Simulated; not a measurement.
# Er2Ti2O8, a composed functional: a self-consistent calculation at fixed positions

Program: an electronic-structure code (development build), plane waves with its own PAW datasets. The cell is a known structure type with other elements put in, at an estimated volume. It was generated, and needn't be a real material.

## Input

Lengths are in Å, energies in eV and positions fractional. Keys for the starting density, mixing and convergence are left out.

```yaml
crystal:
  lattice:
    - [-3.638802, 3.638802, 3.196072]
    - [3.638802, -3.638802, 3.196072]
    - [3.638802, 3.638802, -3.196072]
  atoms:
    - { symbol: Er, position: [0.0, 0.0, 0.0] }
    - { symbol: Er, position: [0.75, 0.25, 0.5] }
    - { symbol: Ti, position: [0.5, 0.5, 0.0] }
    - { symbol: Ti, position: [0.25, 0.75, 0.5] }
    - { symbol: O, position: [0.514, 0.332, 0.182] }
    - { symbol: O, position: [0.082, 0.4, 0.318] }
    - { symbol: O, position: [0.15, 0.332, 0.818] }
    - { symbol: O, position: [0.082, 0.764, 0.682] }
    - { symbol: O, position: [0.236, 0.918, 0.318] }
    - { symbol: O, position: [0.668, 0.486, 0.818] }
    - { symbol: O, position: [0.6, 0.918, 0.682] }
    - { symbol: O, position: [0.668, 0.85, 0.182] }
kpoints:
  mp_grid: { grid: [4, 4, 4], shift: [0.5, 0.5, 0.5] }
magnetization:
  spin_polarized: false
scf:
  occupations: { method: fermi_dirac }
hamiltonian:
  pseudopotentials: { kind: paw }
  xc: { exchange: r2scan, correlation: pbe }
basis:
  ecutwfc: 500
```

## Result

- Free energy: -33758.3422 eV per cell, -2813.1952 eV per atom (its zero depends on the PAW datasets)
- Energy extrapolated to zero smearing: -33757.9305 eV per cell
- Valence electrons: 116
- k-points at the start of the run: 32 (the crystal's symmetry wasn't imposed)
- Spin: not polarised

Electrons near each atom are the smooth valence density's integral over a sphere (radii in Å: Er 1.40, Ti 1.40, O 0.95). The spheres may overlap, only waves up to 11 Å⁻¹ are summed, and the values aren't ionic charges.

| Atom | Electrons |
|---|---|
| Er 1 | 19.67 |
| Er 2 | 19.67 |
| Ti 3 | 13.91 |
| Ti 4 | 13.91 |
| O 5 | 5.76 |
| O 6 | 5.76 |
| O 7 | 5.76 |
| O 8 | 5.76 |
| O 9 | 5.76 |
| O 10 | 5.76 |
| O 11 | 5.76 |
| O 12 | 5.76 |

Long-wave Fourier components of the smooth valence density, as its integral over the cell times exp(-iG·r), in electrons:

| h k l | d, Å | Re | Im |
|---|---|---|---|
| 0 1 0 | 4.803 | 6.46 | -6.46 |
| 0 1 -1 | 4.803 | 6.46 | 6.46 |
| 1 0 0 | 4.803 | 6.46 | 6.47 |
| 1 0 -1 | 4.803 | 6.47 | -6.46 |
| 1 -1 1 | 3.639 | 55.1 | 0.01 |
| 1 -1 -1 | 3.639 | 55.1 | 0.01 |
| 0 1 1 | 2.900 | -0.22 | -0.22 |
| 0 1 -2 | 2.900 | -0.22 | 0.22 |
| 1 0 1 | 2.900 | -0.23 | 0.23 |
| 1 0 -2 | 2.900 | -0.23 | -0.23 |
| 1 -2 0 | 2.900 | -0.22 | 0.24 |
| 1 -2 1 | 2.900 | -0.24 | -0.22 |
| 2 -1 0 | 2.900 | -0.21 | 0.23 |
| 2 -1 -1 | 2.900 | -0.23 | -0.21 |

This state isn't known to be the ground state.
